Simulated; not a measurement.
# Cd2Ge2Li4S8, r2SCAN: a self-consistent calculation at fixed positions

Program: an electronic-structure code (development build), plane waves with its own PAW datasets. The cell is strained, with displaced atoms. It was generated, and needn't be a real material.

## Input

Lengths are in Å, energies in eV and positions fractional. Keys for the starting density, mixing and convergence are left out.

```yaml
crystal:
  lattice:
    - [7.74218, -0.116012, 0.007314]
    - [-0.102704, 6.531947, 0.126431]
    - [0.00602, 0.117552, 6.312188]
  atoms:
    - { symbol: Cd, position: [0.012628, 0.843165, 0.371479] }
    - { symbol: Cd, position: [0.516006, 0.146404, 0.864671] }
    - { symbol: Ge, position: [0.50126, 0.839362, 0.38023] }
    - { symbol: Ge, position: [0.989225, 0.187233, 0.894823] }
    - { symbol: Li, position: [0.751592, 0.691567, 0.86887] }
    - { symbol: Li, position: [0.758345, 0.337196, 0.366804] }
    - { symbol: Li, position: [0.227772, 0.656163, 0.884223] }
    - { symbol: Li, position: [0.255056, 0.346365, 0.383722] }
    - { symbol: S, position: [0.00891, 0.859385, 0.772139] }
    - { symbol: S, position: [0.484446, 0.120399, 0.273511] }
    - { symbol: S, position: [0.749406, 0.672049, 0.257004] }
    - { symbol: S, position: [0.787951, 0.328491, 0.742187] }
    - { symbol: S, position: [0.270902, 0.639331, 0.257336] }
    - { symbol: S, position: [0.224888, 0.316496, 0.770638] }
    - { symbol: S, position: [0.486105, 0.80308, 0.724286] }
    - { symbol: S, position: [0.990979, 0.211795, 0.227296] }
kpoints:
  mp_grid: { grid: [3, 3, 3], shift: [0.0, 0.0, 0.5] }
magnetization:
  spin_polarized: false
scf:
  occupations: { method: fermi_dirac }
  lower_state_search: "off"
hamiltonian:
  pseudopotentials: { kind: paw }
  xc: r2scan
basis:
  ecutwfc: 500
```

## Result

- Free energy: -33223.1962 eV per cell, -2076.4498 eV per atom (its zero depends on the PAW datasets)
- Energy extrapolated to zero smearing: -33223.1962 eV per cell
- Valence electrons: 128
- k-points at the start of the run: 14
- Spin: not polarised

Electrons near each atom are the smooth valence density's integral over a sphere (radii in Å: Cd 1.40, Ge 1.40, Li 1.40, S 1.32). The spheres may overlap, only waves up to 11 Å⁻¹ are summed, and the values aren't ionic charges.

| Atom | Electrons |
|---|---|
| Cd 1 | 18.79 |
| Cd 2 | 18.75 |
| Ge 3 | 13.60 |
| Ge 4 | 13.73 |
| Li 5 | 2.94 |
| Li 6 | 3.13 |
| Li 7 | 3.08 |
| Li 8 | 3.23 |
| S 9 | 5.43 |
| S 10 | 5.70 |
| S 11 | 5.41 |
| S 12 | 5.58 |
| S 13 | 5.44 |
| S 14 | 5.52 |
| S 15 | 5.50 |
| S 16 | 5.55 |

Long-wave Fourier components of the smooth valence density, as the integral over the cell of the density times exp(-iG·r), in electrons:

| h k l | d, Å | Re | Im |
|---|---|---|---|
| 1 0 0 | 7.739 | 1.96 | 0.32 |
| 0 1 0 | 6.526 | 27.0 | -0.37 |
| 0 0 1 | 6.309 | 0.03 | -0.39 |
| 1 -1 0 | 5.066 | -6.73 | -1.57 |
| 1 1 0 | 4.915 | -1.37 | 3.92 |
| 1 0 1 | 4.897 | -4.02 | -4.98 |
| 1 0 -1 | 4.883 | 0.12 | 8.89 |
| 0 1 1 | 4.625 | 27.3 | -28.3 |
| 0 1 -1 | 4.452 | -28.0 | -29.5 |
| 1 -1 -1 | 4.005 | -2.96 | 9.32 |
| 1 1 1 | 3.936 | -3.95 | -3.82 |
| 1 -1 1 | 3.898 | -4.69 | -2.35 |
| 2 0 0 | 3.870 | 43.6 | -1.52 |
| 1 1 -1 | 3.821 | -2.86 | 3.91 |

This state isn't known to be the ground state.
